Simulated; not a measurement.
# Ca2Mo2O8, r2SCAN: a self-consistent calculation at fixed positions

Program: an electronic-structure code (development build), plane waves with its own PAW datasets. The cell is strained, with displaced atoms. It was generated, and needn't be a real material.

## Input

Lengths are in Å, energies in eV and positions fractional. Keys for the starting density, mixing and convergence are left out.

```yaml
crystal:
  lattice:
    - [0.169168, 5.161574, 0.019136]
    - [5.39897, 0.169168, 0.06637]
    - [2.711465, 2.644438, -5.859434]
  atoms:
    - { symbol: Ca, position: [0.860131, 0.616346, 0.750936] }
    - { symbol: Ca, position: [0.141253, 0.392951, 0.22677] }
    - { symbol: Mo, position: [0.363252, 0.112145, 0.774561] }
    - { symbol: Mo, position: [0.622963, 0.861655, 0.255616] }
    - { symbol: O, position: [0.213696, 0.371612, 0.571648] }
    - { symbol: O, position: [0.841307, 0.23076, 0.077658] }
    - { symbol: O, position: [0.708993, 0.050918, 0.587171] }
    - { symbol: O, position: [0.539568, 0.731461, 0.08256] }
    - { symbol: O, position: [0.797448, 0.632074, 0.415071] }
    - { symbol: O, position: [0.143293, 0.7616, 0.931944] }
    - { symbol: O, position: [0.296385, 0.955572, 0.384998] }
    - { symbol: O, position: [0.440657, 0.26973, 0.946986] }
kpoints:
  mp_grid: { grid: [4, 4, 3], shift: [0.5, 0.5, 0.0] }
magnetization:
  spin_polarized: false
scf:
  occupations: { method: fermi_dirac }
  lower_state_search: "off"
hamiltonian:
  pseudopotentials: { kind: paw }
  xc: r2scan
basis:
  ecutwfc: 500
```

## Result

- Free energy: -18136.9300 eV per cell, -1511.4108 eV per atom (its zero depends on the PAW datasets)
- Energy extrapolated to zero smearing: -18136.9300 eV per cell
- Valence electrons: 96
- k-points at the start of the run: 24
- Spin: not polarised

Electrons near each atom are the smooth valence density's integral over a sphere (radii in Å: Ca 1.40, Mo 1.40, O 0.95). The spheres may overlap, only waves up to 11 Å⁻¹ are summed, and the values aren't ionic charges.

| Atom | Electrons |
|---|---|
| Ca 1 | 8.41 |
| Ca 2 | 8.53 |
| Mo 3 | 13.11 |
| Mo 4 | 13.91 |
| O 5 | 5.63 |
| O 6 | 5.62 |
| O 7 | 5.66 |
| O 8 | 5.75 |
| O 9 | 5.78 |
| O 10 | 5.66 |
| O 11 | 5.79 |
| O 12 | 5.69 |

Long-wave Fourier components of the smooth valence density, as its integral over the cell times exp(-iG·r), in electrons:

| h k l | d, Å | Re | Im |
|---|---|---|---|
| 0 0 1 | 5.901 | 4.02 | -2.57 |
| 0 1 0 | 4.948 | 5.95 | 1.39 |
| 0 1 1 | 4.858 | 8.39 | -1.06 |
| 1 0 0 | 4.734 | -8.77 | -1.02 |
| 1 0 1 | 4.713 | 3.64 | -1.24 |
| 1 1 1 | 3.850 | 0.05 | 0.14 |
| 1 -1 0 | 3.611 | -2.81 | -0.02 |
| 1 1 0 | 3.257 | -29.4 | -0.77 |
| 0 1 -1 | 3.215 | -9.81 | -1.91 |
| 1 1 2 | 3.192 | 28.5 | 2.48 |
| 0 1 2 | 3.141 | -11.8 | 0.27 |
| 1 0 -1 | 3.136 | -8.93 | -3.92 |
| 1 0 2 | 3.118 | 10.3 | -1.63 |
| 1 -1 1 | 3.097 | 21.5 | -1.24 |

This state isn't known to be the ground state.
